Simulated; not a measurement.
# Ag2Sb2Eu2, PBE: a self-consistent calculation at fixed positions

Program: an electronic-structure code (development build), plane waves with its own PAW datasets. The cell is a crystal's, with a point defect. It was generated, and needn't be a real material.

## Input

Lengths are in Å, energies in eV and positions fractional. Keys for the starting density, mixing and convergence are left out.

```yaml
crystal:
  lattice:
    - [2.504535, 4.215854, 0.026992]
    - [-2.386086, 4.147467, 0.071604]
    - [-0.077713, 0.09916, 8.126461]
  atoms:
    - { symbol: Ag, position: [0.412834, 0.221243, 0.267987] }
    - { symbol: Sb, position: [0.690579, 0.661685, 0.753454] }
    - { symbol: Eu, position: [0.958085, 0.92141, 0.998176] }
    - { symbol: Eu, position: [0.0471, 0.016793, 0.50194] }
    - { symbol: Sb, position: [0.270621, 0.431886, 0.753372] }
    - { symbol: Ag, position: [0.6943, 0.649124, 0.258216] }
kpoints:
  mp_grid: { grid: [4, 4, 3], shift: [0.0, 0.5, 0.5] }
magnetization:
  spin_polarized: false
scf:
  occupations: { method: fermi_dirac, width: 0.059 }
  lower_state_search: "off"
hamiltonian:
  pseudopotentials: { kind: paw }
  xc: pbe
basis:
  ecutwfc: 420
```

## Result

- Free energy: -45669.6535 eV per cell, -7611.6089 eV per atom (its zero depends on the PAW datasets)
- Energy extrapolated to zero smearing: -45669.3913 eV per cell
- Valence electrons: 102
- k-points at the start of the run: 24
- Spin: not polarised

Electrons near each atom are the smooth valence density's integral over a sphere (radii in Å: Ag 1.40, Sb 1.40, Eu 1.40). The spheres may overlap, only waves up to 11 Å⁻¹ are summed, and the values aren't ionic charges.

| Atom | Electrons |
|---|---|
| Ag 1 | 18.14 |
| Sb 2 | 13.35 |
| Eu 3 | 14.76 |
| Eu 4 | 14.70 |
| Sb 5 | 13.39 |
| Ag 6 | 18.14 |

Long-wave Fourier components of the smooth valence density, as the integral over the cell of the density times exp(-iG·r), in electrons:

| h k l | d, Å | Re | Im |
|---|---|---|---|
| 0 0 1 | 8.124 | -2.35 | -7.72 |
| 1 0 0 | 4.273 | -0.25 | 5.36 |
| 1 1 0 | 4.179 | -8.53 | 4.08 |
| 0 1 0 | 4.168 | 0.53 | 6.69 |
| 0 0 2 | 4.062 | -27.6 | 5.87 |
| 1 0 -1 | 3.789 | -5.14 | -5.93 |
| 1 0 1 | 3.775 | 8.45 | 18.9 |
| 1 1 1 | 3.754 | -3.95 | 20.3 |
| 0 1 1 | 3.752 | -8.66 | -1.04 |
| 1 1 -1 | 3.680 | 2.06 | 3.17 |
| 0 1 -1 | 3.666 | 5.60 | 16.3 |
| 0 1 2 | 2.951 | 36.8 | 0.82 |
| 1 0 -2 | 2.950 | 37.0 | -2.11 |
| 1 1 2 | 2.949 | 36.9 | -0.28 |

This state isn't known to be the ground state. Spin polarisation was switched off, and a magnetic state may lie much lower.
